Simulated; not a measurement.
# Ag4Lu, a composed functional: a self-consistent calculation at fixed positions

Program: an electronic-structure code (development build), plane waves with its own PAW datasets. The cell is strained, with displaced atoms. It was generated, and needn't be a real material.

## Input

Lengths are in Å, energies in eV and positions fractional. Keys for the starting density, mixing and convergence are left out.

```yaml
crystal:
  lattice:
    - [0.003005, 0.009257, 4.131301]
    - [3.321798, -3.304701, 2.060636]
    - [3.305093, 3.291001, -2.055816]
  atoms:
    - { symbol: Ag, position: [0.333394, 0.762137, 0.573984] }
    - { symbol: Ag, position: [0.207237, 0.37297, 0.8515] }
    - { symbol: Ag, position: [0.566207, 0.167597, 0.427618] }
    - { symbol: Ag, position: [0.740877, 0.610957, 0.182247] }
    - { symbol: Lu, position: [0.969776, 0.022063, 0.003343] }
kpoints:
  mp_grid: { grid: [3, 2, 2], shift: [0, 0, 0] }
magnetization:
  spin_polarized: false
scf:
  occupations: { method: fermi_dirac }
hamiltonian:
  pseudopotentials: { kind: paw }
  xc:
    exchange: pbe
    correlation: pbe
    exx: [{ coeff: 0.294, omega: 1.096 }, { coeff: 0.094 }]
basis:
  ecutwfc: 420
```

## Result

The hybrid ran on the mesh above. Its free energy and density were then corrected to a 5×4×4 mesh, by adding the change that a PBE run showed between the two meshes.

- Free energy: -45107.0620 eV per cell, -9021.4124 eV per atom (its zero depends on the PAW datasets)
- Valence electrons: 101
- k-points at the start of the run: 8
- Spin: not polarised

Electrons near each atom are the smooth valence density's integral over a sphere (radii in Å: Ag 1.40, Lu 1.40). The spheres may overlap, only waves up to 11 Å⁻¹ are summed, and the values aren't ionic charges.

| Atom | Electrons |
|---|---|
| Ag 1 | 18.16 |
| Ag 2 | 18.24 |
| Ag 3 | 18.22 |
| Ag 4 | 18.22 |
| Lu 5 | 22.99 |

Long-wave Fourier components of the smooth valence density, as its integral over the cell times exp(-iG·r), in electrons:

| h k l | d, Å | Re | Im |
|---|---|---|---|
| 0 1 0 | 4.688 | 6.49 | -2.02 |
| 0 0 1 | 4.668 | 8.40 | -2.00 |
| 1 0 0 | 3.510 | 1.37 | -2.48 |
| 1 1 0 | 3.508 | 8.12 | 2.47 |
| 1 0 -1 | 3.503 | 6.35 | 1.21 |
| 1 1 -1 | 3.495 | 4.74 | -8.26 |
| 0 1 1 | 3.313 | 5.50 | -7.19 |
| 0 1 -1 | 3.302 | -3.37 | -5.21 |
| 1 -1 -1 | 2.410 | 54.8 | 11.6 |
| 1 -1 0 | 2.410 | 8.70 | 4.49 |
| 1 2 0 | 2.409 | 49.8 | 18.3 |
| 1 1 1 | 2.408 | -4.33 | -1.39 |
| 1 0 1 | 2.406 | 52.5 | 9.69 |
| 1 2 -1 | 2.403 | 12.7 | -8.83 |

This state isn't known to be the ground state.
